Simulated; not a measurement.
# Nd4Rh8, r2SCAN: a self-consistent calculation at fixed positions

Program: an electronic-structure code (development build), plane waves with its own PAW datasets. The cell is a slab in vacuum. It was generated, and needn't be a real material.

## Input

Lengths are in Å, energies in eV and positions fractional. Keys for the starting density, mixing and convergence are left out.

```yaml
crystal:
  lattice:
    - [5.608722, 0.0, 0.0]
    - [-0.180453, 7.682025, 0.0]
    - [0.0, 0.0, 21.33699588]
  atoms:
    - { symbol: Nd, position: [0.374991, 0.365131, 0.46840216] }
    - { symbol: Nd, position: [0.832251, 0.844804, 0.5964197] }
    - { symbol: Nd, position: [0.87445, 0.615892, 0.47467908] }
    - { symbol: Nd, position: [0.36993, 0.122179, 0.60163089] }
    - { symbol: Rh, position: [0.628332, 0.99236, 0.47137706] }
    - { symbol: Rh, position: [0.082575, 0.485489, 0.59444432] }
    - { symbol: Rh, position: [0.112617, 0.977655, 0.46387203] }
    - { symbol: Rh, position: [0.589948, 0.480143, 0.59266206] }
    - { symbol: Rh, position: [0.350089, 0.768666, 0.40540749] }
    - { symbol: Rh, position: [0.883379, 0.225192, 0.52104618] }
    - { symbol: Rh, position: [0.890609, 0.242217, 0.39836911] }
    - { symbol: Rh, position: [0.343037, 0.752801, 0.52840459] }
kpoints:
  mp_grid: { grid: [3, 3, 1], shift: [0.0, 0.5, 0.0] }
magnetization:
  spin_polarized: false
scf:
  occupations: { method: cold, width: 0.0675 }
  lower_state_search: "off"
hamiltonian:
  pseudopotentials: { kind: paw }
  xc: r2scan
efield:
  axis: 3
  dipole_correction: true
  amplitude: -0.299
basis:
  ecutwfc: 500
```

## Result

- Free energy: -80687.2260 eV per cell, -6723.9355 eV per atom (its zero depends on the PAW datasets)
- Energy extrapolated to zero smearing: -80687.2249 eV per cell
- Valence electrons: 192
- k-points at the start of the run: 5
- Spin: not polarised

Electrons near each atom are the smooth valence density's integral over a sphere (radii in Å: Nd 1.40, Rh 1.40). The spheres may overlap, only waves up to 11 Å⁻¹ are summed, and the values aren't ionic charges.

| Atom | Electrons |
|---|---|
| Nd 1 | 11.48 |
| Nd 2 | 11.54 |
| Nd 3 | 11.54 |
| Nd 4 | 11.50 |
| Rh 5 | 16.20 |
| Rh 6 | 16.06 |
| Rh 7 | 16.26 |
| Rh 8 | 16.09 |
| Rh 9 | 16.11 |
| Rh 10 | 16.23 |
| Rh 11 | 16.01 |
| Rh 12 | 16.20 |

Long-wave Fourier components of the smooth valence density, as the integral over the cell of the density times exp(-iG·r), in electrons:

| h k l | d, Å | Re | Im |
|---|---|---|---|
| 0 0 1 | 21.337 | -171 | 8.83 |
| 0 0 2 | 10.668 | 117 | -12.1 |
| 0 1 0 | 7.682 | 3.59 | 0.25 |
| 0 1 1 | 7.228 | -5.20 | -14.1 |
| 0 1 -1 | 7.228 | -5.12 | 12.1 |
| 0 0 3 | 7.112 | -52.6 | 7.64 |
| 0 1 2 | 6.234 | 9.16 | 25.1 |
| 0 1 -2 | 6.234 | 9.38 | -19.8 |
| 1 0 0 | 5.607 | 4.90 | -1.79 |
| 1 0 1 | 5.423 | -6.07 | -1.83 |
| 1 0 -1 | 5.423 | -2.78 | 4.88 |
| 0 0 4 | 5.334 | -0.24 | 2.42 |
| 0 1 3 | 5.219 | -13.8 | -29.7 |
| 0 1 -3 | 5.219 | -14.7 | 21.8 |

This state isn't known to be the ground state. Spin polarisation was switched off, and a magnetic state may lie much lower.
